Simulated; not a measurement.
# S4I4As4, r2SCAN: a self-consistent calculation at fixed positions

Program: an electronic-structure code (development build), plane waves with its own PAW datasets. The cell is disordered. It was generated, and needn't be a real material.

## Input

Lengths are in Å, energies in eV and positions fractional. Keys for the starting density, mixing and convergence are left out.

```yaml
crystal:
  lattice:
    - [6.4632, 0.090665, 1.302341]
    - [-0.11856, 7.123043, -0.115636]
    - [0.720397, -0.821771, 7.65987]
  atoms:
    - { symbol: S, position: [0.712129, 0.868377, 0.059855] }
    - { symbol: S, position: [0.796971, 0.559002, 0.509215] }
    - { symbol: S, position: [0.873988, 0.288556, 0.758874] }
    - { symbol: S, position: [0.242885, 0.24949, 0.89327] }
    - { symbol: I, position: [0.600432, 0.964167, 0.656865] }
    - { symbol: I, position: [0.078397, 0.889705, 0.715031] }
    - { symbol: I, position: [0.285571, 0.462436, 0.551944] }
    - { symbol: I, position: [0.663116, 0.445205, 0.15931] }
    - { symbol: As, position: [0.478447, 0.605445, 0.869109] }
    - { symbol: As, position: [0.891823, 0.128651, 0.303759] }
    - { symbol: As, position: [0.180591, 0.680145, 0.250664] }
    - { symbol: As, position: [0.369733, 0.047069, 0.361037] }
kpoints:
  mp_grid: { grid: [3, 3, 3], shift: [0.0, 0.5, 0.0] }
magnetization:
  spin_polarized: false
scf:
  occupations: { method: fermi_dirac }
  lower_state_search: "off"
hamiltonian:
  pseudopotentials: { kind: paw }
  xc: r2scan
basis:
  ecutwfc: 500
```

## Result

- Free energy: -53181.9679 eV per cell, -4431.8307 eV per atom (its zero depends on the PAW datasets)
- Energy extrapolated to zero smearing: -53181.7913 eV per cell
- Valence electrons: 152
- k-points at the start of the run: 14
- Spin: not polarised

Electrons near each atom are the smooth valence density's integral over a sphere (radii in Å: S 1.32, I 1.40, As 1.40). The spheres may overlap, only waves up to 11 Å⁻¹ are summed, and the values aren't ionic charges.

| Atom | Electrons |
|---|---|
| S 1 | 4.95 |
| S 2 | 4.94 |
| S 3 | 4.88 |
| S 4 | 4.91 |
| I 5 | 14.91 |
| I 6 | 14.94 |
| I 7 | 14.94 |
| I 8 | 14.91 |
| As 9 | 13.48 |
| As 10 | 13.40 |
| As 11 | 13.48 |
| As 12 | 13.47 |

Long-wave Fourier components of the smooth valence density, as its integral over the cell times exp(-iG·r), in electrons:

| h k l | d, Å | Re | Im |
|---|---|---|---|
| 0 0 1 | 7.355 | -18.0 | -0.70 |
| 0 1 0 | 7.067 | 0.85 | 6.84 |
| 1 0 0 | 6.317 | -12.2 | -7.20 |
| 1 0 1 | 5.661 | -0.64 | 9.27 |
| 0 1 -1 | 5.455 | -3.08 | -1.28 |
| 0 1 1 | 4.800 | -25.7 | 11.3 |
| 1 1 0 | 4.784 | 22.8 | 3.33 |
| 1 -1 0 | 4.638 | -0.03 | 8.21 |
| 1 -1 1 | 4.578 | -1.57 | 12.7 |
| 1 1 1 | 4.274 | 9.44 | -23.5 |
| 1 0 -1 | 4.230 | -9.65 | 19.5 |
| 1 1 -1 | 3.790 | 19.8 | -6.06 |
| 0 0 2 | 3.678 | -29.9 | -3.46 |
| 1 0 2 | 3.668 | 0.67 | -3.06 |

This state isn't known to be the ground state.
